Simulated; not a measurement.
# As2Fe2Se6, r2SCAN with spin-orbit coupling: a self-consistent calculation at fixed positions

Program: an electronic-structure code (development build), plane waves with its own PAW datasets. The cell is a known structure type with other elements put in, at an estimated volume. It was generated, and needn't be a real material.

## Input

Lengths are in Å, energies in eV and positions fractional. Keys for the starting density, mixing and convergence are left out.

```yaml
crystal:
  lattice:
    - [6.305804, 0.0, 0.0]
    - [-3.152902, 5.460988, 0.0]
    - [-3.152902, 1.820329, 6.642986]
  atoms:
    - { symbol: As, position: [0.5569, 0.4431, 0.6707] }
    - { symbol: Fe, position: [0.8313, 0.1687, 0.4939] }
    - { symbol: Fe, position: [0.1658, 0.8342, 0.4974] }
    - { symbol: Se, position: [0.5697, 0.0582, 0.7438] }
    - { symbol: Se, position: [0.9418, 0.7677, 0.7438] }
    - { symbol: Se, position: [0.2323, 0.4303, 0.7438] }
    - { symbol: As, position: [0.4437, 0.5563, 0.3311] }
    - { symbol: Se, position: [0.4115, 0.917, 0.24] }
    - { symbol: Se, position: [0.083, 0.2545, 0.24] }
    - { symbol: Se, position: [0.7455, 0.5885, 0.24] }
kpoints:
  mp_grid: { grid: [4, 4, 3], shift: [0.0, 0.0, 0.0] }
magnetization:
  noncollinear: true
  spin_orbit: true
scf:
  occupations: { method: cold, width: 0.0136 }
hamiltonian:
  pseudopotentials: { kind: paw_fr }
  xc: r2scan
basis:
  ecutwfc: 500
```

## Result

- Free energy: -51539.6205 eV per cell, -5153.9620 eV per atom (its zero depends on the PAW datasets)
- Energy extrapolated to zero smearing: -51539.6205 eV per cell
- Valence electrons: 158
- k-points at the start of the run: 26
- Spin: spinor wavefunctions, with every site's spin moment under 0.01 μB

Electrons near each atom are the smooth valence density's integral over a sphere (radii in Å: As 1.40, Fe 1.40, Se 1.40). The spheres may overlap, only waves up to 11 Å⁻¹ are summed, and the values aren't ionic charges.

| Atom | Electrons |
|---|---|
| As 1 | 14.55 |
| Fe 2 | 15.19 |
| Fe 3 | 15.33 |
| Se 4 | 15.04 |
| Se 5 | 15.04 |
| Se 6 | 15.04 |
| As 7 | 14.93 |
| Se 8 | 15.15 |
| Se 9 | 15.16 |
| Se 10 | 15.15 |

Long-wave Fourier components of the smooth valence density, as its integral over the cell times exp(-iG·r), in electrons:

| h k l | d, Å | Re | Im |
|---|---|---|---|
| 0 0 1 | 6.643 | -41.5 | -0.72 |
| 0 1 0 | 5.267 | -8.09 | 3.15 |
| 1 0 0 | 5.267 | -8.09 | -3.15 |
| 1 -1 -1 | 5.267 | -8.09 | 3.15 |
| 0 1 1 | 4.789 | 2.25 | 1.62 |
| 1 0 -1 | 4.789 | 2.25 | -1.62 |
| 1 -1 0 | 4.789 | 2.25 | 1.62 |
| 0 1 -1 | 3.681 | -6.72 | -1.46 |
| 1 -1 -2 | 3.681 | -6.72 | -1.46 |
| 1 0 1 | 3.681 | -6.72 | 1.46 |
| 0 0 2 | 3.321 | -55.8 | -5.62 |
| 0 1 2 | 3.220 | 15.2 | -2.27 |
| 1 0 -2 | 3.220 | 15.2 | 2.27 |
| 1 -1 1 | 3.220 | 15.2 | -2.27 |

A later search on this cell and these settings reached a lower state, so the state above isn't the ground state.
